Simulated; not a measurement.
# Ga2Y, a composed functional: a self-consistent calculation at fixed positions

Program: an electronic-structure code (development build), plane waves with its own PAW datasets. The cell matches entry 1523117 of the Crystallography Open Database, at 1.006 times its volume per atom.

## Input

Lengths are in Å, energies in eV and positions fractional. Keys for the starting density, mixing and convergence are left out.

```yaml
crystal:
  lattice:
    - [4.2247218, 0.0, 0.0]
    - [-2.1123609, 3.65871728, 0.0]
    - [0.0, 0.0, 4.1185277]
  atoms:
    - { symbol: Ga, position: [0.3333, 0.6667, 0.5] }
    - { symbol: Ga, position: [0.6666, 0.3333, 0.5] }
    - { symbol: "Y", position: [0.0, 0.0, 0.0] }
kpoints:
  mp_grid: { grid: [5, 5, 5], shift: [0.0, 0.0, 0.0] }
magnetization:
  spin_polarized: false
scf:
  occupations: { method: fermi_dirac, width: 0.0134 }
  lower_state_search: "off"
hamiltonian:
  pseudopotentials: { kind: paw }
  xc:
    exchange: { pbe: { weight: 1.0, kappa: 0.46, mu: 0.2144 } }
    correlation: lyp
basis:
  ecutwfc: 420
```

## Result

- Free energy: -11384.9203 eV per cell, -3794.9734 eV per atom (its zero depends on the PAW datasets)
- Energy extrapolated to zero smearing: -11384.9200 eV per cell
- Valence electrons: 37
- k-points at the start of the run: 27
- Spin: not polarised

Electrons near each atom are the smooth valence density's integral over a sphere (radii in Å: Ga 1.40, Y 1.40). The spheres may overlap, only waves up to 11 Å⁻¹ are summed, and the values aren't ionic charges.

| Atom | Electrons |
|---|---|
| Ga 1 | 12.36 |
| Ga 2 | 12.36 |
| Y 3 | 8.86 |

Long-wave Fourier components of the smooth valence density, as its integral over the cell times exp(-iG·r), in electrons:

| h k l | d, Å | Re | Im |
|---|---|---|---|
| 0 0 1 | 4.119 | -14.0 | 0.00 |
| 0 1 0 | 3.659 | -3.73 | 0.00 |
| 1 0 0 | 3.659 | -3.73 | 0.00 |
| 1 -1 0 | 3.659 | -3.73 | 0.00 |
| 0 1 1 | 2.735 | 13.3 | 0.00 |
| 0 1 -1 | 2.735 | 13.3 | 0.00 |
| 1 0 1 | 2.735 | 13.3 | 0.00 |
| 1 0 -1 | 2.735 | 13.3 | 0.00 |
| 1 -1 1 | 2.735 | 13.3 | 0.00 |
| 1 -1 -1 | 2.735 | 13.3 | 0.00 |
| 1 1 0 | 2.112 | 17.5 | 0.00 |
| 1 -2 0 | 2.112 | 17.5 | 0.00 |
| 2 -1 0 | 2.112 | 17.5 | 0.01 |
| 0 0 2 | 2.059 | 17.1 | 0.00 |

This state isn't known to be the ground state.
